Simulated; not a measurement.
# FeTi, a composed functional: a self-consistent calculation at fixed positions

Program: an electronic-structure code (development build), plane waves with its own PAW datasets. The cell is a crystal's, with a point defect. It was generated, and needn't be a real material.

## Input

Lengths are in Å, energies in eV and positions fractional. Keys for the starting density, mixing and convergence are left out.

```yaml
crystal:
  lattice:
    - [2.940218, -0.000319, 0.002747]
    - [-0.000319, 2.944697, 0.001087]
    - [0.002747, 0.001087, 2.939839]
  atoms:
    - { symbol: Fe, position: [0.468722, 0.424965, 0.493763], spin: 4.0 }
    - { symbol: Ti, position: [0.952703, 0.05692, 0.002657], spin: 1.0 }
kpoints:
  mp_grid: { grid: [6, 6, 6], shift: [0, 0, 0] }
magnetization:
  spin_polarized: true
scf:
  occupations: { method: fermi_dirac }
hamiltonian:
  pseudopotentials: { kind: paw }
  xc:
    exchange: pbe
    correlation: pbe
    exx: { coeff: 0.419, omega: 0.194 }
basis:
  ecutwfc: 420
```

## Result

- Free energy: -6976.5355 eV per cell, -3488.2678 eV per atom (its zero depends on the PAW datasets)
- Energy extrapolated to zero smearing: -6976.5279 eV per cell
- Valence electrons: 28
- k-points at the start of the run: 112
- Spin: collinear
- Total spin moment of the cell: about 0.8 μB

Electrons near each atom are the smooth valence density's integral over a sphere (radii in Å: Fe 1.40, Ti 1.40). The spheres may overlap, only waves up to 11 Å⁻¹ are summed, and the values aren't ionic charges. The spin moments are the program's own, from other spheres that don't overlap.

| Atom | Electrons | Spin moment, μB |
|---|---|---|
| Fe 1 | 16.18 | 2.77 |
| Ti 2 | 11.44 | -1.08 |

Long-wave Fourier components of the smooth valence density, as its integral over the cell times exp(-iG·r), in electrons:

| h k l | d, Å | Re | Im |
|---|---|---|---|
| 0 1 0 | 2.945 | -3.35 | -7.74 |
| 1 0 0 | 2.940 | -4.26 | -0.11 |
| 0 0 1 | 2.940 | -4.15 | -0.57 |
| 0 1 1 | 2.081 | 12.2 | 2.42 |
| 1 0 1 | 2.081 | 13.2 | 3.40 |
| 1 -1 0 | 2.081 | 12.3 | 0.69 |
| 1 1 0 | 2.080 | 11.8 | 5.09 |
| 0 1 -1 | 2.080 | 12.6 | 1.97 |
| 1 0 -1 | 2.077 | 13.2 | 2.88 |
| 1 1 1 | 1.700 | -1.55 | -4.82 |
| 1 -1 1 | 1.699 | -3.74 | 3.87 |
| 1 -1 -1 | 1.698 | -3.65 | 4.48 |
| 1 1 -1 | 1.697 | -1.89 | -4.26 |
| 0 2 0 | 1.472 | 5.64 | 2.84 |

This state isn't known to be the ground state.
